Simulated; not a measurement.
# HfNi, r2SCAN: a self-consistent calculation at fixed positions

Program: an electronic-structure code (development build), plane waves with its own PAW datasets. The cell is a known structure type with other elements put in, then strained and with its atoms displaced. It was generated, and needn't be a real material.

## Input

Lengths are in Å, energies in eV and positions fractional. Keys for the starting density, mixing and convergence are left out.

```yaml
crystal:
  lattice:
    - [3.112207, 0.001613, 0.00577]
    - [0.001613, 3.036181, 0.010886]
    - [0.00577, 0.010886, 3.113284]
  atoms:
    - { symbol: Hf, position: [0.502396, 0.506785, 0.496754] }
    - { symbol: Ni, position: [0.06767, 0.041991, 0.039745] }
kpoints:
  mp_grid: { grid: [6, 6, 6], shift: [0.0, 0.5, 0.0] }
magnetization:
  spin_polarized: false
scf:
  occupations: { method: gaussian, width: 0.154 }
  lower_state_search: "off"
hamiltonian:
  pseudopotentials: { kind: paw }
  xc: r2scan
basis:
  ecutwfc: 500
```

## Result

- Free energy: -21578.8424 eV per cell, -10789.4212 eV per atom (its zero depends on the PAW datasets)
- Energy extrapolated to zero smearing: -21578.8303 eV per cell
- Valence electrons: 44
- k-points at the start of the run: 108
- Spin: not polarised

Electrons near each atom are the smooth valence density's integral over a sphere (radii in Å: Hf 1.40, Ni 1.38). The spheres may overlap, only waves up to 11 Å⁻¹ are summed, and the values aren't ionic charges.

| Atom | Electrons |
|---|---|
| Hf 1 | 24.27 |
| Ni 2 | 18.14 |

Long-wave Fourier components of the smooth valence density, as its integral over the cell times exp(-iG·r), in electrons:

| h k l | d, Å | Re | Im |
|---|---|---|---|
| 0 0 1 | 3.113 | -4.33 | -3.83 |
| 1 0 0 | 3.112 | -5.14 | -5.52 |
| 0 1 0 | 3.036 | -4.24 | -2.86 |
| 1 0 1 | 2.205 | 22.3 | -7.00 |
| 1 0 -1 | 2.197 | 24.5 | -2.45 |
| 0 1 1 | 2.181 | 23.1 | -5.81 |
| 1 1 0 | 2.174 | 21.9 | -7.89 |
| 1 -1 0 | 2.172 | 24.3 | -1.43 |
| 0 1 -1 | 2.166 | 24.4 | -0.99 |
| 1 1 1 | 1.789 | -5.04 | -7.16 |
| 1 -1 -1 | 1.784 | -1.21 | 0.75 |
| 1 -1 1 | 1.779 | -1.93 | -4.22 |
| 1 1 -1 | 1.776 | -2.00 | -3.14 |
| 0 0 2 | 1.557 | 15.5 | -3.58 |

This state isn't known to be the ground state.
